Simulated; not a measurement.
# Au2Zr6, PBE: a self-consistent calculation at fixed positions

Program: an electronic-structure code (development build), plane waves with its own PAW datasets. The cell matches entry 1510331 of the Crystallography Open Database, at 1.006 times its volume per atom.

## Input

Lengths are in Å, energies in eV and positions fractional. Keys for the starting density, mixing and convergence are left out.

```yaml
crystal:
  lattice:
    - [5.497584, 0.0, 0.0]
    - [0.0, 5.497584, 0.0]
    - [0.0, 0.0, 5.497584]
  atoms:
    - { symbol: Au, position: [0.0, 0.0, 0.0] }
    - { symbol: Au, position: [0.5, 0.5, 0.5] }
    - { symbol: Zr, position: [0.25, 0.0, 0.5] }
    - { symbol: Zr, position: [0.5, 0.75, 0.0] }
    - { symbol: Zr, position: [0.75, 0.0, 0.5] }
    - { symbol: Zr, position: [0.5, 0.25, 0.0] }
    - { symbol: Zr, position: [0.0, 0.5, 0.75] }
    - { symbol: Zr, position: [0.0, 0.5, 0.25] }
kpoints:
  mp_grid: { grid: [4, 4, 4], shift: [0.0, 0.0, 0.0] }
magnetization:
  spin_polarized: false
scf:
  occupations: { method: fermi_dirac }
  lower_state_search: "off"
hamiltonian:
  pseudopotentials: { kind: paw }
  xc: pbe
basis:
  ecutwfc: 420
```

## Result

- Free energy: -51404.6986 eV per cell, -6425.5873 eV per atom (its zero depends on the PAW datasets)
- Energy extrapolated to zero smearing: -51404.5543 eV per cell
- Valence electrons: 110
- k-points at the start of the run: 10
- Spin: not polarised

Electrons near each atom are the smooth valence density's integral over a sphere (radii in Å: Au 1.40, Zr 1.40). The spheres may overlap, only waves up to 11 Å⁻¹ are summed, and the values aren't ionic charges.

| Atom | Electrons |
|---|---|
| Au 1 | 17.95 |
| Au 2 | 17.95 |
| Zr 3 | 10.15 |
| Zr 4 | 10.15 |
| Zr 5 | 10.15 |
| Zr 6 | 10.15 |
| Zr 7 | 10.15 |
| Zr 8 | 10.15 |

Long-wave Fourier components of the smooth valence density, as its integral over the cell times exp(-iG·r), in electrons:

| h k l | d, Å | Re | Im |
|---|---|---|---|
| 0 1 1 | 3.887 | 12.8 | 0.00 |
| 0 1 -1 | 3.887 | 12.8 | 0.00 |
| 1 0 1 | 3.887 | 12.8 | 0.00 |
| 1 0 -1 | 3.887 | 12.8 | 0.00 |
| 1 1 0 | 3.887 | 12.8 | 0.00 |
| 1 -1 0 | 3.887 | 12.8 | 0.00 |
| 0 0 2 | 2.749 | 32.5 | 0.00 |
| 0 2 0 | 2.749 | 32.5 | 0.00 |
| 2 0 0 | 2.749 | 32.5 | 0.00 |
| 0 1 2 | 2.459 | 18.0 | 0.00 |
| 0 1 -2 | 2.459 | 18.0 | 0.00 |
| 0 2 1 | 2.459 | -18.0 | 0.00 |
| 0 2 -1 | 2.459 | -18.0 | 0.00 |
| 1 0 2 | 2.459 | -18.0 | 0.00 |

This state isn't known to be the ground state.
